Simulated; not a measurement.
# Ba2I2F2, PBE: a self-consistent calculation at fixed positions

Program: an electronic-structure code (development build), plane waves with its own PAW datasets. The cell matches entry 9011175 of the Crystallography Open Database, at 1.028 times its volume per atom.

## Input

Lengths are in Å, energies in eV and positions fractional. Keys for the starting density, mixing and convergence are left out.

```yaml
crystal:
  lattice:
    - [4.69729, 0.0, 0.0]
    - [0.0, 4.69729, 0.0]
    - [0.0, 0.0, 8.036059]
  atoms:
    - { symbol: Ba, position: [0.25, 0.25, 0.1704] }
    - { symbol: Ba, position: [0.75, 0.75, 0.8296] }
    - { symbol: I, position: [0.25, 0.25, 0.6522] }
    - { symbol: I, position: [0.75, 0.75, 0.3478] }
    - { symbol: F, position: [0.75, 0.25, 0.0] }
    - { symbol: F, position: [0.25, 0.75, 0.0] }
kpoints:
  mp_grid: { grid: [4, 4, 3], shift: [0.0, 0.0, 0.0] }
magnetization:
  spin_polarized: false
scf:
  occupations: { method: fermi_dirac }
  lower_state_search: "off"
hamiltonian:
  pseudopotentials: { kind: paw }
  xc: pbe
basis:
  ecutwfc: 420
```

## Result

- Free energy: -28553.4599 eV per cell, -4758.9100 eV per atom (its zero depends on the PAW datasets)
- Energy extrapolated to zero smearing: -28553.4599 eV per cell
- Valence electrons: 68
- k-points at the start of the run: 12
- Spin: not polarised

Electrons near each atom are the smooth valence density's integral over a sphere (radii in Å: Ba 1.40, I 1.40, F 0.96). The spheres may overlap, only waves up to 11 Å⁻¹ are summed, and the values aren't ionic charges.

| Atom | Electrons |
|---|---|
| Ba 1 | 7.32 |
| Ba 2 | 7.32 |
| I 3 | 15.15 |
| I 4 | 15.15 |
| F 5 | 6.69 |
| F 6 | 6.69 |

Long-wave Fourier components of the smooth valence density, as its integral over the cell times exp(-iG·r), in electrons:

| h k l | d, Å | Re | Im |
|---|---|---|---|
| 0 0 1 | 8.036 | 3.48 | 0.00 |
| 0 1 1 | 4.055 | 11.4 | 0.00 |
| 0 1 -1 | 4.055 | -11.4 | 0.00 |
| 1 0 1 | 4.055 | 11.4 | 0.00 |
| 1 0 -1 | 4.055 | -11.4 | 0.00 |
| 0 0 2 | 4.018 | -1.61 | 0.00 |
| 1 1 0 | 3.321 | -18.5 | 0.00 |
| 1 -1 0 | 3.321 | 18.5 | 0.00 |
| 1 1 1 | 3.070 | 19.7 | 0.00 |
| 1 1 -1 | 3.070 | 19.7 | 0.00 |
| 1 -1 1 | 3.070 | -19.7 | 0.00 |
| 1 -1 -1 | 3.070 | -19.7 | 0.00 |
| 0 1 2 | 3.053 | -25.4 | 0.00 |
| 0 1 -2 | 3.053 | 25.4 | 0.00 |

This state isn't known to be the ground state.
